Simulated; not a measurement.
# Cu4O6Ag4, r2SCAN: a self-consistent calculation at fixed positions

Program: an electronic-structure code (development build), plane waves with its own PAW datasets. The cell is a slab in vacuum. It was generated, and needn't be a real material.

## Input

Lengths are in Å, energies in eV and positions fractional. Keys for the starting density, mixing and convergence are left out.

```yaml
crystal:
  lattice:
    - [6.81647, 0.0, 0.0]
    - [2.595287, 5.307249, 0.0]
    - [0.0, 0.0, 17.568139]
  atoms:
    - { symbol: Cu, position: [0.113627, 0.442393, 0.065895] }
    - { symbol: Cu, position: [0.844224, 0.308687, 0.210617] }
    - { symbol: Cu, position: [0.104443, 0.968176, 0.067667] }
    - { symbol: Cu, position: [0.615922, 0.399854, 0.052287] }
    - { symbol: O, position: [0.15226, 0.208531, 0.270576] }
    - { symbol: O, position: [0.271873, 0.111756, 0.039174] }
    - { symbol: O, position: [0.539515, 0.517077, 0.178786] }
    - { symbol: O, position: [0.969123, 0.749736, 0.111211] }
    - { symbol: Ag, position: [0.378756, 0.818795, 0.21245] }
    - { symbol: Ag, position: [0.627336, 0.959099, 0.063878] }
    - { symbol: Ag, position: [0.365654, 0.311562, 0.212316] }
    - { symbol: Ag, position: [0.863754, 0.850861, 0.217714] }
    - { symbol: O, position: [0.261826, 0.573846, 0.031586] }
    - { symbol: O, position: [0.960193, 0.300816, 0.116767] }
kpoints:
  mp_grid: { grid: [3, 4, 1], shift: [0.0, 0.5, 0.0] }
magnetization:
  spin_polarized: false
scf:
  occupations: { method: gaussian, width: 0.0559 }
  lower_state_search: "off"
hamiltonian:
  pseudopotentials: { kind: paw }
  xc: r2scan
basis:
  ecutwfc: 500
```

## Result

- Free energy: -60334.8956 eV per cell, -4309.6354 eV per atom (its zero depends on the PAW datasets)
- Energy extrapolated to zero smearing: -60334.8924 eV per cell
- Valence electrons: 188
- k-points at the start of the run: 6
- Spin: not polarised

Electrons near each atom are the smooth valence density's integral over a sphere (radii in Å: Cu 1.40, O 0.95, Ag 1.40). The spheres may overlap, only waves up to 11 Å⁻¹ are summed, and the values aren't ionic charges.

| Atom | Electrons |
|---|---|
| Cu 1 | 20.42 |
| Cu 2 | 18.77 |
| Cu 3 | 19.03 |
| Cu 4 | 18.07 |
| O 5 | 5.47 |
| O 6 | 5.67 |
| O 7 | 5.79 |
| O 8 | 5.68 |
| Ag 9 | 18.55 |
| Ag 10 | 17.93 |
| Ag 11 | 18.07 |
| Ag 12 | 18.02 |
| O 13 | 5.69 |
| O 14 | 5.67 |

Long-wave Fourier components of the smooth valence density, as its integral over the cell times exp(-iG·r), in electrons:

| h k l | d, Å | Re | Im |
|---|---|---|---|
| 0 0 1 | 17.568 | 109 | -123 |
| 0 0 2 | 8.784 | -10.4 | -103 |
| 1 0 0 | 6.123 | 7.09 | -7.65 |
| 0 0 3 | 5.856 | -17.7 | -21.1 |
| 1 0 1 | 5.782 | 3.08 | -10.5 |
| 1 0 -1 | 5.782 | 6.62 | -0.55 |
| 1 1 0 | 5.335 | 5.49 | 1.03 |
| 0 1 0 | 5.307 | 0.51 | -17.5 |
| 1 1 1 | 5.105 | 1.27 | 1.49 |
| 1 1 -1 | 5.105 | 7.21 | 8.96 |
| 0 1 1 | 5.080 | -12.7 | -10.9 |
| 0 1 -1 | 5.080 | 8.83 | -7.49 |
| 1 0 2 | 5.023 | 2.55 | -13.4 |
| 1 0 -2 | 5.023 | 1.81 | 0.83 |

This state isn't known to be the ground state.
